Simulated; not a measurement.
# YRh, PBE: a self-consistent calculation at fixed positions

Program: an electronic-structure code (development build), plane waves with its own PAW datasets. The system is an isolated atom, molecule or cluster in a periodic box.

## Input

Lengths are in Å, energies in eV and positions fractional. Keys for the starting density, mixing and convergence are left out.

```yaml
crystal:
  lattice:
    - [14.25494, 0.0, 0.0]
    - [0.0, 14.25494, 0.0]
    - [0.0, 0.0, 14.25494]
  atoms:
    - { symbol: "Y", position: [0.5, 0.5, 0.356664683], spin: 1.0 }
    - { symbol: Rh, position: [0.5, 0.5, 0.643335317], spin: 3.0 }
kpoints:
  mp_grid: { grid: [1, 1, 1], shift: [0.0, 0.0, 0.0] }
magnetization:
  spin_polarized: true
scf:
  occupations: { method: fermi_dirac }
hamiltonian:
  pseudopotentials: { kind: paw }
  xc: pbe
basis:
  ecutwfc: 420
```

## Result

- Free energy: -10242.5396 eV per cell, -5121.2698 eV per atom (its zero depends on the PAW datasets)
- Energy extrapolated to zero smearing: -10242.4324 eV per cell
- Valence electrons: 28
- k-points at the start of the run: 1
- Spin: collinear
- Total spin moment of the cell: about 3.2 μB

Electrons near each atom are the smooth valence density's integral over a sphere (radii in Å: Y 1.40, Rh 1.40). The spheres may overlap, only waves up to 11 Å⁻¹ are summed, and the values aren't ionic charges. The spin moments are the program's own, from other spheres that don't overlap.

| Atom | Electrons | Spin moment, μB |
|---|---|---|
| Y 1 | 8.65 | 0.69 |
| Rh 2 | 15.66 | 1.97 |

Long-wave Fourier components of the smooth valence density, as its integral over the cell times exp(-iG·r), in electrons:

| h k l | d, Å | Re | Im |
|---|---|---|---|
| 0 0 1 | 14.255 | -16.9 | 5.05 |
| 0 1 0 | 14.255 | -27.1 | 0.00 |
| 1 0 0 | 14.255 | -27.1 | 0.00 |
| 0 1 1 | 10.080 | 16.4 | -5.09 |
| 0 1 -1 | 10.080 | 16.4 | 5.09 |
| 1 0 1 | 10.080 | 16.4 | -5.09 |
| 1 0 -1 | 10.080 | 16.4 | 5.09 |
| 1 1 0 | 10.080 | 26.2 | 0.00 |
| 1 -1 0 | 10.080 | 26.2 | 0.00 |
| 1 1 1 | 8.230 | -15.8 | 5.10 |
| 1 1 -1 | 8.230 | -15.8 | -5.10 |
| 1 -1 1 | 8.230 | -15.8 | 5.10 |
| 1 -1 -1 | 8.230 | -15.8 | -5.10 |
| 0 0 2 | 7.128 | -5.47 | -6.36 |

A later search on this cell and these settings reached a state 20 meV per atom lower, so the state above isn't the ground state.
